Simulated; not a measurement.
# Re4Si4, PBE: a self-consistent calculation at fixed positions

Program: an electronic-structure code (development build), plane waves with its own PAW datasets. The cell is strained, with displaced atoms. It was generated, and needn't be a real material.

## Input

Lengths are in Å, energies in eV and positions fractional. Keys for the starting density, mixing and convergence are left out.

```yaml
crystal:
  lattice:
    - [4.940271, -0.004153, 0.090545]
    - [-0.004153, 4.756978, -0.028863]
    - [0.090545, -0.028863, 4.884308]
  atoms:
    - { symbol: Re, position: [0.108372, 0.161858, 0.116301] }
    - { symbol: Re, position: [0.292656, 0.867556, 0.624992] }
    - { symbol: Re, position: [0.605552, 0.348419, 0.857181] }
    - { symbol: Re, position: [0.848307, 0.68658, 0.351715] }
    - { symbol: Si, position: [0.865813, 0.787937, 0.81603] }
    - { symbol: Si, position: [0.636612, 0.187091, 0.295794] }
    - { symbol: Si, position: [0.267522, 0.661325, 0.131793] }
    - { symbol: Si, position: [0.168456, 0.354827, 0.68689] }
kpoints:
  mp_grid: { grid: [4, 4, 4], shift: [0.5, 0.5, 0.0] }
magnetization:
  spin_polarized: true
  magnetic_field: 3.53
scf:
  occupations: { method: fermi_dirac }
hamiltonian:
  pseudopotentials: { kind: paw }
  xc: pbe
basis:
  ecutwfc: 420
```

## Result

- Free energy: -46014.7339 eV per cell, -5751.8417 eV per atom (its zero depends on the PAW datasets)
- Energy extrapolated to zero smearing: -46014.6429 eV per cell
- Valence electrons: 76
- k-points at the start of the run: 32
- Spin: collinear, with every site's spin moment under 0.01 μB

Electrons near each atom are the smooth valence density's integral over a sphere (radii in Å: Re 1.40, Si 1.40). The spheres may overlap, only waves up to 11 Å⁻¹ are summed, and the values aren't ionic charges.

| Atom | Electrons |
|---|---|
| Re 1 | 14.00 |
| Re 2 | 13.94 |
| Re 3 | 13.95 |
| Re 4 | 13.96 |
| Si 5 | 4.16 |
| Si 6 | 3.88 |
| Si 7 | 4.07 |
| Si 8 | 4.20 |

Long-wave Fourier components of the smooth valence density, as the integral over the cell of the density times exp(-iG·r), in electrons:

| h k l | d, Å | Re | Im |
|---|---|---|---|
| 1 0 0 | 4.938 | 4.61 | -2.84 |
| 0 0 1 | 4.882 | 1.83 | 0.60 |
| 0 1 0 | 4.757 | 1.43 | 0.20 |
| 1 0 1 | 3.537 | 3.99 | -13.7 |
| 1 -1 0 | 3.428 | 4.39 | -17.5 |
| 0 1 -1 | 3.427 | -4.31 | -17.9 |
| 1 1 0 | 3.423 | 3.42 | -9.00 |
| 1 0 -1 | 3.409 | -4.75 | 14.7 |
| 0 1 1 | 3.387 | -0.17 | -19.1 |
| 1 -1 1 | 2.852 | 12.4 | -7.30 |
| 1 1 1 | 2.825 | 5.39 | 12.6 |
| 1 1 -1 | 2.781 | 6.38 | -13.4 |
| 1 -1 -1 | 2.761 | 2.73 | 13.9 |
| 2 0 0 | 2.469 | -5.62 | -3.59 |

This state isn't known to be the ground state.
